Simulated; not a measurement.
# NiSnF6, r2SCAN +U: a self-consistent calculation at fixed positions

Program: an electronic-structure code (development build), plane waves with its own PAW datasets. The cell is strained, with displaced atoms. It was generated, and needn't be a real material.

## Input

Lengths are in Å, energies in eV and positions fractional. Keys for the starting density, mixing and convergence are left out.

```yaml
crystal:
  lattice:
    - [2.556361, 4.411504, 0.006811]
    - [-2.564694, 4.416315, 0.007913]
    - [-2.562897, 1.481276, 4.524783]
  atoms:
    - { symbol: Ni, position: [0.461036, 0.054529, 0.47312] }
    - { symbol: Sn, position: [0.993726, 0.028997, 0.024376] }
    - { symbol: F, position: [0.422393, 0.562003, 0.214692] }
    - { symbol: F, position: [0.038156, 0.225145, 0.254158] }
    - { symbol: F, position: [0.847761, 0.741085, 0.271856] }
    - { symbol: F, position: [0.51995, 0.47935, 0.744285] }
    - { symbol: F, position: [0.974073, 0.856712, 0.722114] }
    - { symbol: F, position: [0.251615, 0.148089, 0.791965] }
kpoints:
  mp_grid: { grid: [4, 5, 4], shift: [0.0, 0.5, 0.5] }
magnetization:
  spin_polarized: false
scf:
  occupations: { method: fermi_dirac }
  lower_state_search: "off"
hamiltonian:
  pseudopotentials: { kind: paw }
  xc: r2scan
  hubbard: { projectors: atomic, sites: [{ species: Ni, l: d, u_eff: 2.66 }] }
basis:
  ecutwfc: 500
```

## Result

- Free energy: -16739.5563 eV per cell, -2092.4445 eV per atom (its zero depends on the PAW datasets)
- Energy extrapolated to zero smearing: -16739.5322 eV per cell
- Valence electrons: 74
- k-points at the start of the run: 40
- Spin: not polarised

Electrons near each atom are the smooth valence density's integral over a sphere (radii in Å: Ni 1.38, Sn 1.40, F 0.96). The spheres may overlap, only waves up to 11 Å⁻¹ are summed, and the values aren't ionic charges.

| Atom | Electrons |
|---|---|
| Ni 1 | 16.79 |
| Sn 2 | 12.58 |
| F 3 | 6.73 |
| F 4 | 6.72 |
| F 5 | 6.73 |
| F 6 | 6.65 |
| F 7 | 6.65 |
| F 8 | 6.76 |

Eigenvalues of the Hubbard occupation matrices (for one spin):

- Ni 1 3d: 0.25 0.98 1.00 1.00 1.00

Long-wave Fourier components of the smooth valence density, as the integral over the cell of the density times exp(-iG·r), in electrons:

| h k l | d, Å | Re | Im |
|---|---|---|---|
| 0 0 1 | 4.522 | -4.30 | -4.16 |
| 0 1 1 | 4.216 | -2.99 | 3.35 |
| 1 0 0 | 4.209 | -0.74 | -7.04 |
| 1 1 0 | 4.193 | -0.56 | -0.35 |
| 0 1 0 | 3.707 | 19.1 | -5.01 |
| 1 1 1 | 3.705 | 19.3 | 0.31 |
| 1 0 -1 | 3.704 | 16.0 | 4.03 |
| 0 1 2 | 2.696 | 25.5 | -1.88 |
| 1 0 1 | 2.694 | 20.8 | -1.91 |
| 1 1 -1 | 2.685 | 22.9 | -8.31 |
| 1 -1 -1 | 2.561 | 5.44 | 5.25 |
| 1 2 1 | 2.554 | 8.29 | -5.34 |
| 2 1 0 | 2.549 | 2.79 | 1.14 |
| 1 1 2 | 2.315 | -6.66 | -11.2 |

This state isn't known to be the ground state. Spin polarisation was switched off, and a magnetic state may lie much lower.
